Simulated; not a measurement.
# Ge2Mn2F, r2SCAN: a self-consistent calculation at fixed positions

Program: an electronic-structure code (development build), plane waves with its own PAW datasets. The cell is a known structure type with other elements put in, then strained and with its atoms displaced. It was generated, and needn't be a real material.

## Input

Lengths are in Å, energies in eV and positions fractional. Keys for the starting density, mixing and convergence are left out.

```yaml
crystal:
  lattice:
    - [0.034185, 3.778388, -0.03715]
    - [3.769608, 0.034185, -0.021147]
    - [1.930418, 1.956391, -5.139165]
  atoms:
    - { symbol: Ge, position: [0.37435, 0.370568, 0.230557] }
    - { symbol: Ge, position: [0.641437, 0.631149, 0.760112] }
    - { symbol: Mn, position: [0.748142, 0.255534, 0.504536] }
    - { symbol: Mn, position: [0.228674, 0.736115, 0.519911] }
    - { symbol: F, position: [0.993707, 0.023988, 0.00318] }
kpoints:
  mp_grid: { grid: [5, 5, 4], shift: [0.0, 0.5, 0.0] }
magnetization:
  spin_polarized: false
scf:
  occupations: { method: fermi_dirac }
  lower_state_search: "off"
hamiltonian:
  pseudopotentials: { kind: paw }
  xc: r2scan
basis:
  ecutwfc: 500
```

## Result

- Free energy: -17218.2559 eV per cell, -3443.6512 eV per atom (its zero depends on the PAW datasets)
- Energy extrapolated to zero smearing: -17218.1469 eV per cell
- Valence electrons: 65
- k-points at the start of the run: 51
- Spin: not polarised

Electrons near each atom are the smooth valence density's integral over a sphere (radii in Å: Ge 1.40, Mn 1.40, F 0.96). The spheres may overlap, only waves up to 11 Å⁻¹ are summed, and the values aren't ionic charges.

| Atom | Electrons |
|---|---|
| Ge 1 | 13.26 |
| Ge 2 | 13.59 |
| Mn 3 | 14.87 |
| Mn 4 | 14.94 |
| F 5 | 6.62 |

Long-wave Fourier components of the smooth valence density, as its integral over the cell times exp(-iG·r), in electrons:

| h k l | d, Å | Re | Im |
|---|---|---|---|
| 0 0 1 | 5.109 | -17.2 | 1.94 |
| 1 0 1 | 3.566 | -11.3 | 0.45 |
| 0 1 1 | 3.549 | -10.5 | -1.43 |
| 0 1 0 | 3.524 | -9.81 | -0.81 |
| 1 0 0 | 3.521 | -6.61 | 1.05 |
| 1 1 1 | 2.692 | 3.70 | -1.58 |
| 1 -1 0 | 2.644 | 3.89 | -0.73 |
| 0 0 2 | 2.554 | 6.24 | -4.04 |
| 1 0 2 | 2.554 | 13.6 | 0.08 |
| 0 1 2 | 2.541 | 15.0 | -0.53 |
| 0 1 -1 | 2.513 | 18.5 | -0.82 |
| 1 0 -1 | 2.505 | 14.8 | -0.94 |
| 1 1 2 | 2.403 | 26.9 | -1.65 |
| 1 1 0 | 2.361 | 20.4 | 1.26 |

This state isn't known to be the ground state.
